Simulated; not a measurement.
# Co4P4, PBEsol: a self-consistent calculation at fixed positions

Program: an electronic-structure code (development build), plane waves with its own PAW datasets. The cell matches entry 9008928 of the Crystallography Open Database, at 0.995 times its volume per atom.

## Input

Lengths are in Å, energies in eV and positions fractional. Keys for the starting density, mixing and convergence are left out.

```yaml
crystal:
  lattice:
    - [5.589322, 0.0, 0.0]
    - [0.0, 5.067226, 0.0]
    - [0.0, 0.0, 3.275329]
  atoms:
    - { symbol: Co, position: [0.2, 0.005, 0.25] }
    - { symbol: Co, position: [0.8, 0.995, 0.75] }
    - { symbol: Co, position: [0.7, 0.495, 0.75] }
    - { symbol: Co, position: [0.3, 0.505, 0.25] }
    - { symbol: P, position: [0.57, 0.19, 0.25] }
    - { symbol: P, position: [0.43, 0.81, 0.75] }
    - { symbol: P, position: [0.07, 0.31, 0.75] }
    - { symbol: P, position: [0.93, 0.69, 0.25] }
kpoints:
  mp_grid: { grid: [3, 4, 6], shift: [0.5, 0.5, 0.5] }
magnetization:
  spin_polarized: false
scf:
  occupations: { method: fermi_dirac, width: 0.0769 }
  lower_state_search: "off"
hamiltonian:
  pseudopotentials: { kind: paw }
  xc: pbesol
basis:
  ecutwfc: 420
```

## Result

- Free energy: -23337.6673 eV per cell, -2917.2084 eV per atom (its zero depends on the PAW datasets)
- Energy extrapolated to zero smearing: -23337.6180 eV per cell
- Valence electrons: 88
- k-points at the start of the run: 12
- Spin: not polarised

Electrons near each atom are the smooth valence density's integral over a sphere (radii in Å: Co 1.39, P 1.39). The spheres may overlap, only waves up to 11 Å⁻¹ are summed, and the values aren't ionic charges.

| Atom | Electrons |
|---|---|
| Co 1 | 17.49 |
| Co 2 | 17.49 |
| Co 3 | 17.49 |
| Co 4 | 17.49 |
| P 5 | 5.04 |
| P 6 | 5.04 |
| P 7 | 5.04 |
| P 8 | 5.04 |

Long-wave Fourier components of the smooth valence density, as its integral over the cell times exp(-iG·r), in electrons:

| h k l | d, Å | Re | Im |
|---|---|---|---|
| 1 1 0 | 3.754 | 13.8 | 0.00 |
| 1 -1 0 | 3.754 | 13.8 | 0.00 |
| 1 0 1 | 2.826 | -43.9 | 0.00 |
| 1 0 -1 | 2.826 | 43.9 | 0.00 |
| 2 0 0 | 2.795 | -35.7 | 0.00 |
| 0 2 0 | 2.534 | 42.5 | 0.00 |
| 1 1 1 | 2.468 | 2.93 | 0.00 |
| 1 1 -1 | 2.468 | -2.93 | 0.00 |
| 1 -1 1 | 2.468 | -2.93 | 0.00 |
| 1 -1 -1 | 2.468 | 2.93 | 0.00 |
| 2 1 0 | 2.447 | -3.52 | 0.00 |
| 2 -1 0 | 2.447 | 3.52 | 0.00 |
| 1 2 0 | 2.308 | -1.61 | 0.00 |
| 1 -2 0 | 2.308 | 1.61 | 0.00 |

This state isn't known to be the ground state.
